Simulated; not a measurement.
# Li, PBE: a self-consistent calculation at fixed positions

Program: an electronic-structure code (development build), plane waves with its own PAW datasets. The cell is a known structure type with other elements put in, then strained and with its atoms displaced. It was generated, and needn't be a real material.

## Input

Lengths are in Å, energies in eV and positions fractional. Keys for the starting density, mixing and convergence are left out.

```yaml
crystal:
  lattice:
    - [-1.672514, 1.680468, 1.680768]
    - [1.709344, -1.679504, 1.716633]
    - [1.695902, 1.702892, -1.679804]
  atoms:
    - { symbol: Li, position: [0.053579, 0.961023, 0.949599] }
kpoints:
  mp_grid: { grid: [7, 7, 7], shift: [0.0, 0.0, 0.5] }
magnetization:
  spin_polarized: false
scf:
  occupations: { method: fermi_dirac }
  lower_state_search: "off"
hamiltonian:
  pseudopotentials: { kind: paw }
  xc: pbe
basis:
  ecutwfc: 420
```

## Result

- Free energy: -204.6949 eV per cell, -204.6949 eV per atom (its zero depends on the PAW datasets)
- Energy extrapolated to zero smearing: -204.6867 eV per cell
- Valence electrons: 3
- k-points at the start of the run: 172
- Spin: not polarised

Electrons near each atom are the smooth valence density's integral over a sphere (radii in Å: Li 1.40). The spheres may overlap, only waves up to 11 Å⁻¹ are summed, and the values aren't ionic charges.

| Atom | Electrons |
|---|---|
| Li 1 | 2.51 |

Long-wave Fourier components of the smooth valence density, as its integral over the cell times exp(-iG·r), in electrons:

| h k l | d, Å | Re | Im |
|---|---|---|---|
| 0 1 0 | 2.431 | 1.57 | 0.39 |
| 0 0 1 | 2.416 | 1.54 | 0.50 |
| 1 0 0 | 2.397 | 1.52 | -0.53 |
| 0 1 -1 | 2.397 | 1.61 | -0.12 |
| 1 -1 0 | 2.383 | 1.35 | -0.89 |
| 1 0 -1 | 2.379 | 1.28 | -0.98 |
| 1 -1 -1 | 1.702 | 0.85 | -1.07 |
| 1 1 -1 | 1.698 | 1.25 | -0.54 |
| 1 -1 1 | 1.692 | 1.31 | -0.36 |
| 0 1 1 | 1.405 | 0.98 | 0.62 |
| 1 1 0 | 1.400 | 1.15 | -0.11 |
| 1 0 1 | 1.395 | 1.16 | -0.02 |
| 0 2 -1 | 1.393 | 1.14 | 0.20 |
| 1 -2 0 | 1.391 | 0.78 | -0.85 |

This state isn't known to be the ground state.
